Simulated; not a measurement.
# La2O2FI, BLYP: a self-consistent calculation at fixed positions

Program: an electronic-structure code (development build), plane waves with its own PAW datasets. The cell is a crystal's, with a point defect. It was generated, and needn't be a real material.

## Input

Lengths are in Å, energies in eV and positions fractional. Keys for the starting density, mixing and convergence are left out.

```yaml
crystal:
  lattice:
    - [3.870996, -0.002545, 0.002557]
    - [-0.002545, 3.8604, -0.012918]
    - [0.005631, -0.028448, 8.539194]
  atoms:
    - { symbol: La, position: [0.026883, 0.494169, 0.130893] }
    - { symbol: La, position: [0.518414, 0.01002, 0.855926] }
    - { symbol: O, position: [0.02937, 0.001623, 0.000532] }
    - { symbol: O, position: [0.490534, 0.493434, 0.995199] }
    - { symbol: F, position: [0.989268, 0.501291, 0.662256] }
    - { symbol: I, position: [0.504465, 0.984594, 0.333272] }
kpoints:
  mp_grid: { grid: [5, 5, 2], shift: [0.0, 0.5, 0.0] }
magnetization:
  spin_polarized: false
scf:
  occupations: { method: fermi_dirac, width: 0.0329 }
  lower_state_search: "off"
hamiltonian:
  pseudopotentials: { kind: paw }
  xc: blyp
basis:
  ecutwfc: 420
```

## Result

- Free energy: -22027.9496 eV per cell, -3671.3249 eV per atom (its zero depends on the PAW datasets)
- Energy extrapolated to zero smearing: -22027.9496 eV per cell
- Valence electrons: 58
- k-points at the start of the run: 26
- Spin: not polarised

Electrons near each atom are the smooth valence density's integral over a sphere (radii in Å: La 1.40, O 0.95, F 0.96, I 1.40). The spheres may overlap, only waves up to 11 Å⁻¹ are summed, and the values aren't ionic charges.

| Atom | Electrons |
|---|---|
| La 1 | 8.58 |
| La 2 | 8.36 |
| O 3 | 5.85 |
| O 4 | 5.86 |
| F 5 | 6.61 |
| I 6 | 15.25 |

Long-wave Fourier components of the smooth valence density, as its integral over the cell times exp(-iG·r), in electrons:

| h k l | d, Å | Re | Im |
|---|---|---|---|
| 0 0 1 | 8.539 | 12.4 | -7.23 |
| 0 0 2 | 4.269 | -0.53 | 5.49 |
| 1 0 0 | 3.871 | -6.08 | -0.81 |
| 0 1 0 | 3.860 | 5.87 | 0.40 |
| 1 0 1 | 3.527 | 1.66 | 5.41 |
| 0 1 -1 | 3.526 | -3.94 | 6.29 |
| 1 0 -1 | 3.524 | 4.00 | -9.04 |
| 0 1 1 | 3.509 | -1.83 | -8.63 |
| 0 1 -2 | 2.873 | -2.39 | -21.2 |
| 1 0 2 | 2.870 | 2.09 | -22.5 |
| 1 0 -2 | 2.866 | 3.99 | 19.5 |
| 0 1 2 | 2.854 | -3.70 | 19.6 |
| 0 0 3 | 2.846 | 17.5 | 0.23 |
| 1 -1 0 | 2.735 | -12.7 | 0.98 |

This state isn't known to be the ground state.
